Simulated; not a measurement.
# K4, PBE: a self-consistent calculation at fixed positions

Program: an electronic-structure code (development build), plane waves with its own PAW datasets. The cell is strained, with displaced atoms. It was generated, and needn't be a real material.

## Input

Lengths are in Å, energies in eV and positions fractional. Keys for the starting density, mixing and convergence are left out.

```yaml
crystal:
  lattice:
    - [-5.329726, -0.007963, 5.331568]
    - [5.330059, -0.005099, 5.331901]
    - [0.001432, 5.315614, -0.006531]
  atoms:
    - { symbol: K, position: [0.998643, 0.973881, 0.988838] }
    - { symbol: K, position: [0.992262, 0.516013, 0.535786] }
    - { symbol: K, position: [0.469593, 0.952607, 0.528101] }
    - { symbol: K, position: [0.484761, 0.522406, 0.008597] }
kpoints:
  mp_grid: { grid: [3, 3, 4], shift: [0.0, 0.0, 0.5] }
magnetization:
  spin_polarized: false
scf:
  occupations: { method: fermi_dirac }
  lower_state_search: "off"
hamiltonian:
  pseudopotentials: { kind: paw }
  xc: pbe
basis:
  ecutwfc: 420
```

## Result

- Free energy: -6151.0998 eV per cell, -1537.7749 eV per atom (its zero depends on the PAW datasets)
- Energy extrapolated to zero smearing: -6151.0479 eV per cell
- Valence electrons: 36
- k-points at the start of the run: 18
- Spin: not polarised

Electrons near each atom are the smooth valence density's integral over a sphere (radii in Å: K 1.40). The spheres may overlap, only waves up to 11 Å⁻¹ are summed, and the values aren't ionic charges.

| Atom | Electrons |
|---|---|
| K 1 | 7.80 |
| K 2 | 7.80 |
| K 3 | 7.80 |
| K 4 | 7.80 |

Long-wave Fourier components of the smooth valence density, as its integral over the cell times exp(-iG·r), in electrons:

| h k l | d, Å | Re | Im |
|---|---|---|---|
| 0 1 0 | 7.539 | -0.34 | 5.53 |
| 1 0 0 | 7.539 | 0.17 | -1.81 |
| 1 1 0 | 5.332 | 0.73 | -2.05 |
| 1 -1 0 | 5.330 | -0.17 | 0.26 |
| 0 0 1 | 5.316 | 0.26 | 2.92 |
| 1 0 -1 | 4.349 | -0.13 | -0.78 |
| 0 1 -1 | 4.347 | 0.66 | -0.97 |
| 0 1 1 | 4.342 | -0.34 | -0.10 |
| 1 0 1 | 4.340 | 0.09 | 1.45 |
| 0 2 0 | 3.770 | 22.0 | 2.41 |
| 2 0 0 | 3.769 | 23.2 | 4.02 |
| 1 1 -1 | 3.769 | 22.4 | 5.34 |
| 1 -1 -1 | 3.765 | 22.9 | 2.95 |
| 1 -1 1 | 3.763 | 23.3 | -1.54 |

This state isn't known to be the ground state.
